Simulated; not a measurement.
# Bi2Ba2S8B2, a composed functional: a self-consistent calculation at fixed positions

Program: an electronic-structure code (development build), plane waves with its own PAW datasets. The cell is strained, with displaced atoms. It was generated, and needn't be a real material.

## Input

Lengths are in Å, energies in eV and positions fractional. Keys for the starting density, mixing and convergence are left out.

```yaml
crystal:
  lattice:
    - [0.061572, 6.175958, 0.032513]
    - [7.48967, -3.014096, -0.062752]
    - [1.571694, -0.023556, -7.325832]
  atoms:
    - { symbol: Bi, position: [0.442226, 0.915841, 0.287582] }
    - { symbol: Bi, position: [0.549585, 0.098676, 0.733058] }
    - { symbol: Ba, position: [0.804533, 0.630609, 0.692066] }
    - { symbol: Ba, position: [0.192616, 0.359494, 0.302757] }
    - { symbol: S, position: [0.363725, 0.690909, 0.526431] }
    - { symbol: S, position: [0.654977, 0.322355, 0.43678] }
    - { symbol: S, position: [0.996565, 0.957241, 0.325611] }
    - { symbol: S, position: [0.047388, 0.094024, 0.678215] }
    - { symbol: S, position: [0.600903, 0.746581, 0.051252] }
    - { symbol: S, position: [0.873465, 0.268723, 0.922249] }
    - { symbol: S, position: [0.366072, 0.27535, 0.930414] }
    - { symbol: S, position: [0.075563, 0.70708, 0.087135] }
    - { symbol: B, position: [0.925846, 0.804759, 0.165478] }
    - { symbol: B, position: [0.083019, 0.19908, 0.851708] }
kpoints:
  mp_grid: { grid: [3, 3, 3], shift: [0.0, 0.0, 0.5] }
magnetization:
  spin_polarized: false
scf:
  occupations: { method: fermi_dirac }
  lower_state_search: "off"
hamiltonian:
  pseudopotentials: { kind: paw }
  xc: { exchange: r2scan, correlation: pbesol }
basis:
  ecutwfc: 500
```

## Result

- Free energy: -44397.6045 eV per cell, -3171.2575 eV per atom (its zero depends on the PAW datasets)
- Energy extrapolated to zero smearing: -44397.6044 eV per cell
- Valence electrons: 104
- k-points at the start of the run: 14
- Spin: not polarised

Electrons near each atom are the smooth valence density's integral over a sphere (radii in Å: Bi 1.40, Ba 1.40, S 1.32, B 1.15). The spheres may overlap, only waves up to 11 Å⁻¹ are summed, and the values aren't ionic charges.

| Atom | Electrons |
|---|---|
| Bi 1 | 12.84 |
| Bi 2 | 12.69 |
| Ba 3 | 7.31 |
| Ba 4 | 7.35 |
| S 5 | 5.59 |
| S 6 | 5.36 |
| S 7 | 5.56 |
| S 8 | 5.73 |
| S 9 | 5.34 |
| S 10 | 5.70 |
| S 11 | 5.60 |
| S 12 | 5.77 |
| B 13 | 3.39 |
| B 14 | 3.82 |

Long-wave Fourier components of the smooth valence density, as the integral over the cell of the density times exp(-iG·r), in electrons:

| h k l | d, Å | Re | Im |
|---|---|---|---|
| 0 1 0 | 7.342 | 15.4 | -2.83 |
| 0 0 1 | 7.316 | -2.90 | -0.85 |
| 0 1 1 | 5.853 | 14.1 | -1.25 |
| 1 0 0 | 5.737 | -9.86 | -1.11 |
| 1 -1 0 | 5.649 | -8.62 | -0.89 |
| 0 1 -1 | 4.700 | -16.9 | -0.16 |
| 1 0 1 | 4.687 | -7.87 | 0.26 |
| 1 -1 -1 | 4.686 | -3.66 | -0.34 |
| 1 0 -1 | 4.359 | 17.7 | 2.10 |
| 1 -1 1 | 4.283 | 10.8 | 1.55 |
| 1 1 0 | 3.877 | -9.99 | -2.14 |
| 1 -2 0 | 3.796 | -10.7 | 1.21 |
| 1 1 1 | 3.685 | -9.83 | 1.42 |
| 0 2 0 | 3.671 | -9.99 | -1.81 |

This state isn't known to be the ground state.
